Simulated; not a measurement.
# O3LaV, HSE06: a self-consistent calculation at fixed positions

Program: an electronic-structure code (development build), plane waves with its own PAW datasets. The cell is strained, with displaced atoms. It was generated, and needn't be a real material.

## Input

Lengths are in Å, energies in eV and positions fractional. Keys for the starting density, mixing and convergence are left out.

```yaml
crystal:
  lattice:
    - [3.891677, 0.101832, -0.06802]
    - [0.101832, 3.98225, -0.08189]
    - [-0.06802, -0.08189, 3.842582]
  atoms:
    - { symbol: O, position: [0.478357, 0.550279, 0.000801], spin: 0.0 }
    - { symbol: O, position: [0.004632, 0.511914, 0.448971], spin: 0.0 }
    - { symbol: O, position: [0.538646, 0.997363, 0.483077], spin: 0.0 }
    - { symbol: La, position: [0.014715, 0.994628, 0.039737], spin: 0.0 }
    - { symbol: V, position: [0.508883, 0.498655, 0.45934], spin: 2.0 }
kpoints:
  mp_grid: { grid: [5, 5, 5], shift: [0, 0, 0] }
magnetization:
  spin_polarized: true
scf:
  occupations: { method: fermi_dirac }
hamiltonian:
  pseudopotentials: { kind: paw }
  xc: hse06
basis:
  ecutwfc: 420
```

## Result

- Free energy: -10874.7469 eV per cell, -2174.9494 eV per atom (its zero depends on the PAW datasets)
- Energy extrapolated to zero smearing: -10874.7467 eV per cell
- Valence electrons: 42
- k-points at the start of the run: 63
- Spin: collinear
- Total spin moment of the cell: about 2.0 μB

Electrons near each atom are the smooth valence density's integral over a sphere (radii in Å: O 0.95, La 1.40, V 1.40). The spheres may overlap, only waves up to 11 Å⁻¹ are summed, and the values aren't ionic charges. The spin moments are the program's own, from other spheres that don't overlap.

| Atom | Electrons | Spin moment, μB |
|---|---|---|
| O 1 | 5.84 | 0.01 |
| O 2 | 5.81 | 0.02 |
| O 3 | 5.78 | 0.03 |
| La 4 | 8.11 | 0.02 |
| V 5 | 13.45 | 1.33 |

Long-wave Fourier components of the smooth valence density, as its integral over the cell times exp(-iG·r), in electrons:

| h k l | d, Å | Re | Im |
|---|---|---|---|
| 0 1 0 | 3.976 | -8.82 | 2.22 |
| 1 0 0 | 3.886 | -8.93 | 0.41 |
| 0 0 1 | 3.838 | -8.70 | -6.06 |
| 1 1 0 | 2.852 | 7.31 | 0.09 |
| 0 1 -1 | 2.819 | 6.65 | -0.89 |
| 1 0 -1 | 2.778 | 6.61 | -2.47 |
| 1 -1 0 | 2.711 | 6.32 | 1.86 |
| 0 1 1 | 2.707 | 6.45 | 3.17 |
| 1 0 1 | 2.686 | 6.47 | -1.93 |
| 1 1 -1 | 2.351 | 6.46 | -0.92 |
| 1 1 1 | 2.233 | 6.06 | -2.29 |
| 1 -1 1 | 2.219 | 5.50 | 0.28 |
| 1 -1 -1 | 2.210 | 5.69 | 1.62 |
| 0 2 0 | 1.988 | 15.4 | -1.95 |

This state isn't known to be the ground state. A hybrid can settle in a wrong state on a partly filled d or f shell, so these values are doubtful.
